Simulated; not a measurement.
# K2CoBr2, PBE with spin-orbit coupling: a self-consistent calculation at fixed positions

Program: an electronic-structure code (development build), plane waves with its own PAW datasets. The cell is a known structure type with other elements put in, at an estimated volume. It was generated, and needn't be a real material.

## Input

Lengths are in Å, energies in eV and positions fractional. Keys for the starting density, mixing and convergence are left out.

```yaml
crystal:
  lattice:
    - [0.0, 4.438878, 0.0]
    - [4.438878, 0.0, 0.0]
    - [2.219439, 2.219439, -7.208573]
  atoms:
    - { symbol: K, position: [0.6574, 0.6574, 0.6852] }
    - { symbol: K, position: [0.3426, 0.3426, 0.3148] }
    - { symbol: Co, position: [0.0, 0.0, 0.0], spin: 3, spin_axis: [0.0, 1.0, 0.0] }
    - { symbol: Br, position: [0.8686, 0.8686, 0.2628] }
    - { symbol: Br, position: [0.1314, 0.1314, 0.7372] }
kpoints:
  mp_grid: { grid: [4, 4, 3], shift: [0.0, 0.0, 0.0] }
magnetization:
  noncollinear: true
  spin_orbit: true
scf:
  occupations: { method: methfessel_paxton, width: 0.0826 }
hamiltonian:
  pseudopotentials: { kind: paw_fr }
  xc: pbe
basis:
  ecutwfc: 420
```

## Result

- Free energy: -13769.5686 eV per cell, -2753.9137 eV per atom (its zero depends on the PAW datasets)
- Energy extrapolated to zero smearing: -13769.5689 eV per cell
- Valence electrons: 49
- k-points at the start of the run: 26
- Spin: spinor wavefunctions
- Total spin moment of the cell: about (0.0, 1.0, 0.0) μB

Electrons near each atom are the smooth valence density's integral over a sphere (radii in Å: K 1.40, Co 1.39, Br 1.40). The spheres may overlap, only waves up to 11 Å⁻¹ are summed, and the values aren't ionic charges. The spin moments are the program's own, under a smooth weight round each atom that overlaps its neighbours', so an atom can show some of a neighbour's spin and they needn't add up to the total.

| Atom | Electrons | Spin moment (x, y, z), μB |
|---|---|---|
| K 1 | 7.86 | 0.00, -0.01, 0.00 |
| K 2 | 7.86 | 0.00, -0.01, 0.00 |
| Co 3 | 17.76 | 0.00, 0.95, 0.00 |
| Br 4 | 6.83 | 0.00, 0.03, 0.00 |
| Br 5 | 6.83 | 0.00, 0.03, 0.00 |

Long-wave Fourier components of the smooth valence density, as its integral over the cell times exp(-iG·r), in electrons:

| h k l | d, Å | Re | Im |
|---|---|---|---|
| 0 0 1 | 7.209 | 8.91 | 0.00 |
| 0 1 0 | 4.242 | 13.6 | 0.00 |
| 0 1 1 | 4.242 | 13.6 | 0.00 |
| 1 0 0 | 4.242 | 13.6 | 0.00 |
| 1 0 1 | 4.242 | 13.6 | 0.00 |
| 0 0 2 | 3.604 | -1.83 | 0.00 |
| 0 1 2 | 3.261 | 18.6 | 0.00 |
| 0 1 -1 | 3.261 | 18.6 | 0.00 |
| 1 0 2 | 3.261 | 18.6 | 0.00 |
| 1 0 -1 | 3.261 | 18.6 | 0.00 |
| 1 1 1 | 3.139 | 29.6 | 0.00 |
| 1 -1 0 | 3.139 | 29.6 | 0.00 |
| 1 1 0 | 2.878 | 8.04 | 0.00 |
| 1 1 2 | 2.878 | 8.04 | 0.00 |

This state isn't known to be the ground state.
